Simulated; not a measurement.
# Mo3Pb, r2SCAN: a self-consistent calculation at fixed positions

Program: an electronic-structure code (development build), plane waves with its own PAW datasets. The cell is a known structure type with other elements put in, at an estimated volume. It was generated, and needn't be a real material.

## Input

Lengths are in Å, energies in eV and positions fractional. Keys for the starting density, mixing and convergence are left out.

```yaml
crystal:
  lattice:
    - [4.193719, 0.0, 0.0]
    - [0.0, 4.193719, 0.0]
    - [0.0, 0.0, 4.193719]
  atoms:
    - { symbol: Mo, position: [0.0, 0.5, 0.5] }
    - { symbol: Mo, position: [0.5, 0.0, 0.5] }
    - { symbol: Mo, position: [0.5, 0.5, 0.0] }
    - { symbol: Pb, position: [0.0, 0.0, 0.0] }
kpoints:
  mp_grid: { grid: [4, 4, 4], shift: [0.5, 0.5, 0.5] }
magnetization:
  spin_polarized: false
scf:
  occupations: { method: fermi_dirac }
  lower_state_search: "off"
hamiltonian:
  pseudopotentials: { kind: paw }
  xc: r2scan
basis:
  ecutwfc: 500
```

## Result

- Free energy: -26820.8879 eV per cell, -6705.2220 eV per atom (its zero depends on the PAW datasets)
- Energy extrapolated to zero smearing: -26820.8070 eV per cell
- Valence electrons: 56
- k-points at the start of the run: 4
- Spin: not polarised

Electrons near each atom are the smooth valence density's integral over a sphere (radii in Å: Mo 1.40, Pb 1.40). The spheres may overlap, only waves up to 11 Å⁻¹ are summed, and the values aren't ionic charges.

| Atom | Electrons |
|---|---|
| Mo 1 | 12.53 |
| Mo 2 | 12.53 |
| Mo 3 | 12.53 |
| Pb 4 | 12.37 |

Long-wave Fourier components of the smooth valence density, as its integral over the cell times exp(-iG·r), in electrons:

| h k l | d, Å | Re | Im |
|---|---|---|---|
| 0 0 1 | 4.194 | -0.29 | 0.00 |
| 0 1 0 | 4.194 | -0.29 | 0.00 |
| 1 0 0 | 4.194 | -0.29 | 0.00 |
| 0 1 1 | 2.965 | -0.14 | 0.00 |
| 0 1 -1 | 2.965 | -0.14 | 0.00 |
| 1 0 1 | 2.965 | -0.14 | 0.00 |
| 1 0 -1 | 2.965 | -0.14 | 0.00 |
| 1 1 0 | 2.965 | -0.14 | 0.00 |
| 1 -1 0 | 2.965 | -0.14 | 0.00 |
| 1 1 1 | 2.421 | 23.4 | 0.00 |
| 1 1 -1 | 2.421 | 23.4 | 0.00 |
| 1 -1 1 | 2.421 | 23.4 | 0.00 |
| 1 -1 -1 | 2.421 | 23.4 | 0.00 |
| 0 0 2 | 2.097 | 18.7 | 0.00 |

This state isn't known to be the ground state.
